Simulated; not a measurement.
# Cu2Ag2Se2, r2SCAN: a self-consistent calculation at fixed positions

Program: an electronic-structure code (development build), plane waves with its own PAW datasets. The cell is strained, with displaced atoms. It was generated, and needn't be a real material.

## Input

Lengths are in Å, energies in eV and positions fractional. Keys for the starting density, mixing and convergence are left out.

```yaml
crystal:
  lattice:
    - [3.986114, -0.036887, -0.067996]
    - [-0.036572, 4.083182, -0.030834]
    - [-0.10452, -0.047805, 6.125978]
  atoms:
    - { symbol: Cu, position: [0.249697, 0.755447, 0.091914] }
    - { symbol: Cu, position: [0.750432, 0.245736, 0.889672] }
    - { symbol: Ag, position: [0.254904, 0.259803, 0.444356] }
    - { symbol: Ag, position: [0.752492, 0.751765, 0.559047] }
    - { symbol: Se, position: [0.24883, 0.254333, 0.873237] }
    - { symbol: Se, position: [0.749672, 0.745369, 0.128755] }
kpoints:
  mp_grid: { grid: [5, 5, 3], shift: [0.5, 0.5, 0.0] }
magnetization:
  spin_polarized: false
scf:
  occupations: { method: fermi_dirac, width: 0.0494 }
  lower_state_search: "off"
hamiltonian:
  pseudopotentials: { kind: paw }
  xc: r2scan
basis:
  ecutwfc: 500
```

## Result

- Free energy: -39422.2816 eV per cell, -6570.3803 eV per atom (its zero depends on the PAW datasets)
- Energy extrapolated to zero smearing: -39422.2743 eV per cell
- Valence electrons: 108
- k-points at the start of the run: 38
- Spin: not polarised

Electrons near each atom are the smooth valence density's integral over a sphere (radii in Å: Cu 1.40, Ag 1.40, Se 1.40). The spheres may overlap, only waves up to 11 Å⁻¹ are summed, and the values aren't ionic charges.

| Atom | Electrons |
|---|---|
| Cu 1 | 19.67 |
| Cu 2 | 19.67 |
| Ag 3 | 17.96 |
| Ag 4 | 17.98 |
| Se 5 | 16.02 |
| Se 6 | 15.96 |

Long-wave Fourier components of the smooth valence density, as the integral over the cell of the density times exp(-iG·r), in electrons:

| h k l | d, Å | Re | Im |
|---|---|---|---|
| 0 0 1 | 6.123 | 16.5 | 1.85 |
| 0 1 0 | 4.082 | -0.49 | 0.03 |
| 1 0 0 | 3.984 | -0.09 | 0.02 |
| 0 1 -1 | 3.422 | -24.6 | 0.69 |
| 1 0 -1 | 3.393 | 11.2 | -1.38 |
| 0 1 1 | 3.372 | 26.3 | 1.36 |
| 1 0 1 | 3.288 | -10.5 | -0.74 |
| 0 0 2 | 3.061 | 27.1 | 0.58 |
| 1 -1 0 | 2.878 | 17.1 | 0.31 |
| 1 1 0 | 2.825 | -16.7 | 1.20 |
| 1 -1 -1 | 2.618 | -28.5 | 0.80 |
| 1 1 -1 | 2.600 | 29.7 | -2.56 |
| 1 -1 1 | 2.591 | -30.0 | -1.44 |
| 1 1 1 | 2.531 | 28.0 | -0.33 |

This state isn't known to be the ground state.
